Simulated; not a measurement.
# Cd2Se2, PBE0: a self-consistent calculation at fixed positions

Program: an electronic-structure code (development build), plane waves with its own PAW datasets. The cell matches entry 9008863 of the Crystallography Open Database, at 0.977 times its volume per atom.

## Input

Lengths are in Å, energies in eV and positions fractional. Keys for the starting density, mixing and convergence are left out.

```yaml
crystal:
  lattice:
    - [4.26601, 0.0, 0.0]
    - [-2.133005, 3.694474, 0.0]
    - [0.0, 0.0, 6.96451]
  atoms:
    - { symbol: Cd, position: [0.33333, 0.66667, 0.0] }
    - { symbol: Cd, position: [0.66666, 0.33333, 0.5] }
    - { symbol: Se, position: [0.33333, 0.66667, 0.385] }
    - { symbol: Se, position: [0.66666, 0.33333, 0.885] }
kpoints:
  mp_grid: { grid: [3, 3, 2], shift: [0, 0, 0] }
magnetization:
  spin_polarized: false
scf:
  occupations: { method: fermi_dirac }
hamiltonian:
  pseudopotentials: { kind: paw }
  xc: pbe0
basis:
  ecutwfc: 420
```

## Result

The hybrid ran on the mesh above. Its free energy and density were then corrected to a 5×5×3 mesh, by adding the change that a PBE run showed between the two meshes.

- Free energy: -27458.7885 eV per cell, -6864.6971 eV per atom (its zero depends on the PAW datasets)
- Valence electrons: 72
- k-points at the start of the run: 6
- Spin: not polarised

Electrons near each atom are the smooth valence density's integral over a sphere (radii in Å: Cd 1.40, Se 1.40). The spheres may overlap, only waves up to 11 Å⁻¹ are summed, and the values aren't ionic charges.

| Atom | Electrons |
|---|---|
| Cd 1 | 18.79 |
| Cd 2 | 18.79 |
| Se 3 | 15.19 |
| Se 4 | 15.19 |

Long-wave Fourier components of the smooth valence density, as its integral over the cell times exp(-iG·r), in electrons:

| h k l | d, Å | Re | Im |
|---|---|---|---|
| 1 0 0 | 3.695 | -27.4 | 0.00 |
| 1 -1 0 | 3.695 | -27.4 | 0.00 |
| 0 1 0 | 3.695 | -27.4 | 0.00 |
| 0 0 2 | 3.482 | 32.4 | 23.7 |
| 1 0 1 | 3.264 | -13.2 | -9.60 |
| 1 0 -1 | 3.264 | 13.2 | -9.60 |
| 1 -1 1 | 3.264 | 13.2 | 9.60 |
| 1 -1 -1 | 3.264 | -13.2 | 9.60 |
| 0 1 1 | 3.264 | 13.2 | 9.60 |
| 0 1 -1 | 3.264 | -13.2 | 9.60 |
| 0 1 2 | 2.534 | -13.1 | -9.54 |
| 0 1 -2 | 2.534 | -13.1 | 9.54 |
| 1 0 2 | 2.534 | -13.1 | -9.54 |
| 1 0 -2 | 2.534 | -13.1 | 9.54 |

This state isn't known to be the ground state.
